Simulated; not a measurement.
# ClMn, ωPBEh: a self-consistent calculation at fixed positions

Program: an electronic-structure code (development build), plane waves with its own PAW datasets. The cell is a known structure type with other elements put in, at an estimated volume. It was generated, and needn't be a real material.

## Input

Lengths are in Å, energies in eV and positions fractional. Keys for the starting density, mixing and convergence are left out.

```yaml
crystal:
  lattice:
    - [0.0, 2.63718574, 2.63718574]
    - [2.63718574, 0.0, 2.63718574]
    - [2.63718574, 2.63718574, 0.0]
  atoms:
    - { symbol: Cl, position: [0.5, 0.5, 0.5], spin: 0.0 }
    - { symbol: Mn, position: [0.0, 0.0, 0.0], spin: 4.5 }
kpoints:
  mp_grid: { grid: [4, 4, 4], shift: [0, 0, 0] }
magnetization:
  spin_polarized: true
scf:
  occupations: { method: fermi_dirac, width: 0.1405 }
hamiltonian:
  pseudopotentials: { kind: paw }
  xc: wpbeh
basis:
  ecutwfc: 420
```

## Result

The hybrid ran on the mesh above. Its free energy and density were then corrected to a 6×6×6 mesh, by adding the change that a PBE run showed between the two meshes.

- Free energy: -4980.0218 eV per cell, -2490.0109 eV per atom (its zero depends on the PAW datasets)
- Valence electrons: 22
- Spin: collinear
- Total spin moment of the cell: about 4.2 μB

Electrons near each atom are the smooth valence density's integral over a sphere (radii in Å: Cl 1.28, Mn 1.40). The spheres may overlap, only waves up to 11 Å⁻¹ are summed, and the values aren't ionic charges. The spin moments are the program's own, from other spheres that don't overlap.

| Atom | Electrons | Spin moment, μB |
|---|---|---|
| Cl 1 | 6.31 | 0.06 |
| Mn 2 | 13.99 | 3.92 |

Long-wave Fourier components of the smooth valence density, as its integral over the cell times exp(-iG·r), in electrons:

| h k l | d, Å | Re | Im |
|---|---|---|---|
| 0 0 1 | 3.045 | 6.90 | 0.00 |
| 0 1 0 | 3.045 | 7.00 | 0.00 |
| 1 0 0 | 3.045 | 7.00 | 0.00 |
| 1 1 1 | 3.045 | 7.00 | 0.00 |
| 0 1 1 | 2.637 | 12.5 | 0.00 |
| 1 0 1 | 2.637 | 12.5 | 0.00 |
| 1 1 0 | 2.637 | 12.5 | 0.00 |
| 0 1 -1 | 1.865 | 8.12 | 0.00 |
| 1 0 -1 | 1.865 | 8.12 | 0.00 |
| 1 1 2 | 1.865 | 8.12 | 0.00 |
| 1 2 1 | 1.865 | 8.31 | 0.00 |
| 1 -1 0 | 1.865 | 8.31 | 0.00 |
| 2 1 1 | 1.865 | 8.31 | 0.00 |
| 0 1 2 | 1.590 | 5.39 | 0.00 |

This state isn't known to be the ground state.
